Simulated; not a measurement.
# Eu2As2, r2SCAN: a self-consistent calculation at fixed positions

Program: an electronic-structure code (development build), plane waves with its own PAW datasets. The cell is a known structure type with other elements put in, at an estimated volume. It was generated, and needn't be a real material.

## Input

Lengths are in Å, energies in eV and positions fractional. Keys for the starting density, mixing and convergence are left out.

```yaml
crystal:
  lattice:
    - [3.00419675, 3.00419675, 0.0]
    - [-3.00419675, 3.00419675, 0.0]
    - [0.0, 0.0, 6.00839349]
  atoms:
    - { symbol: Eu, position: [0.0, 0.0, 0.0], spin: 6.0 }
    - { symbol: Eu, position: [0.5, 0.5, 0.5], spin: 6.0 }
    - { symbol: As, position: [0.0, 0.0, 0.5] }
    - { symbol: As, position: [0.5, 0.5, 0.0] }
kpoints:
  mp_grid: { grid: [4, 4, 3], shift: [0.0, 0.0, 0.5] }
magnetization:
  spin_polarized: true
scf:
  occupations: { method: fermi_dirac, width: 0.0959 }
hamiltonian:
  pseudopotentials: { kind: paw }
  xc: r2scan
basis:
  ecutwfc: 500
```

## Result

- Free energy: -27294.8712 eV per cell, -6823.7178 eV per atom (its zero depends on the PAW datasets)
- Energy extrapolated to zero smearing: -27294.7664 eV per cell
- Valence electrons: 64
- k-points at the start of the run: 12
- Spin: collinear
- Total spin moment of the cell: about 12.5 μB

Electrons near each atom are the smooth valence density's integral over a sphere (radii in Å: Eu 1.40, As 1.40). The spheres may overlap, only waves up to 11 Å⁻¹ are summed, and the values aren't ionic charges. The spin moments are the program's own, from other spheres that don't overlap.

| Atom | Electrons | Spin moment, μB |
|---|---|---|
| Eu 1 | 14.73 | 6.48 |
| Eu 2 | 14.73 | 6.48 |
| As 3 | 14.19 | -0.24 |
| As 4 | 14.19 | -0.24 |

Long-wave Fourier components of the smooth valence density, as the integral over the cell of the density times exp(-iG·r), in electrons:

| h k l | d, Å | Re | Im |
|---|---|---|---|
| 0 1 1 | 3.469 | -0.50 | 0.00 |
| 0 1 -1 | 3.469 | -0.50 | 0.00 |
| 1 0 1 | 3.469 | -0.50 | 0.00 |
| 1 0 -1 | 3.469 | -0.50 | 0.00 |
| 1 -1 0 | 3.004 | 39.6 | 0.00 |
| 1 1 0 | 3.004 | 39.6 | 0.00 |
| 0 0 2 | 3.004 | 39.6 | 0.00 |
| 2 0 0 | 2.124 | 28.2 | 0.00 |
| 0 2 0 | 2.124 | 28.2 | 0.00 |
| 1 1 2 | 2.124 | 28.2 | 0.00 |
| 1 1 -2 | 2.124 | 28.2 | 0.00 |
| 1 -1 2 | 2.124 | 28.2 | 0.00 |
| 1 -1 -2 | 2.124 | 28.2 | 0.00 |
| 1 2 1 | 1.812 | -2.66 | 0.00 |

This state isn't known to be the ground state.
